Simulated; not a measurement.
# Nd2Mg2, PBE: a self-consistent calculation at fixed positions

Program: an electronic-structure code (development build), plane waves with its own PAW datasets. The cell matches entry 1523861 of the Crystallography Open Database, at 1.018 times its volume per atom.

## Input

Lengths are in Å, energies in eV and positions fractional. Keys for the starting density, mixing and convergence are left out.

```yaml
crystal:
  lattice:
    - [3.90364852, 0.0, 0.0]
    - [0.0, 7.80729704, 0.0]
    - [0.0, 0.0, 3.90364852]
  atoms:
    - { symbol: Nd, position: [0.5, 0.25, 0.5], spin: 3.0 }
    - { symbol: Nd, position: [0.5, 0.75, 0.5], spin: 3.0 }
    - { symbol: Mg, position: [0.0, 0.0, 0.0] }
    - { symbol: Mg, position: [0.0, 0.5, 0.0] }
kpoints:
  mp_grid: { grid: [5, 3, 5], shift: [0.5, 0.5, 0.5] }
magnetization:
  spin_polarized: true
scf:
  occupations: { method: fermi_dirac }
hamiltonian:
  pseudopotentials: { kind: paw }
  xc: pbe
basis:
  ecutwfc: 420
```

## Result

- Free energy: -18509.9263 eV per cell, -4627.4816 eV per atom (its zero depends on the PAW datasets)
- Energy extrapolated to zero smearing: -18509.7711 eV per cell
- Valence electrons: 48
- k-points at the start of the run: 38 (the crystal's symmetry wasn't imposed)
- Spin: collinear
- Total spin moment of the cell: about 7.8 μB

Electrons near each atom are the smooth valence density's integral over a sphere (radii in Å: Nd 1.40, Mg 1.40). The spheres may overlap, only waves up to 11 Å⁻¹ are summed, and the values aren't ionic charges. The spin moments are the program's own, from other spheres that don't overlap.

| Atom | Electrons | Spin moment, μB |
|---|---|---|
| Nd 1 | 11.55 | 3.53 |
| Nd 2 | 11.55 | 3.53 |
| Mg 3 | 8.94 | 0.06 |
| Mg 4 | 8.94 | 0.06 |

Long-wave Fourier components of the smooth valence density, as its integral over the cell times exp(-iG·r), in electrons:

| h k l | d, Å | Re | Im |
|---|---|---|---|
| 0 0 1 | 3.904 | -1.36 | 0.00 |
| 0 2 0 | 3.904 | -1.36 | 0.00 |
| 1 0 0 | 3.904 | -1.36 | 0.00 |
| 0 2 1 | 2.760 | 25.4 | 0.00 |
| 0 2 -1 | 2.760 | 25.4 | 0.00 |
| 1 0 1 | 2.760 | 25.4 | 0.00 |
| 1 0 -1 | 2.760 | 25.4 | 0.00 |
| 1 2 0 | 2.760 | 25.4 | 0.00 |
| 1 -2 0 | 2.760 | 25.4 | 0.00 |
| 1 2 1 | 2.254 | 3.64 | 0.00 |
| 1 2 -1 | 2.254 | 3.64 | 0.00 |
| 1 -2 1 | 2.254 | 3.64 | 0.00 |
| 1 -2 -1 | 2.254 | 3.64 | 0.00 |
| 0 0 2 | 1.952 | 17.5 | 0.00 |

This state isn't known to be the ground state. An open f shell has many self-consistent states, and a run often ends in a higher one.
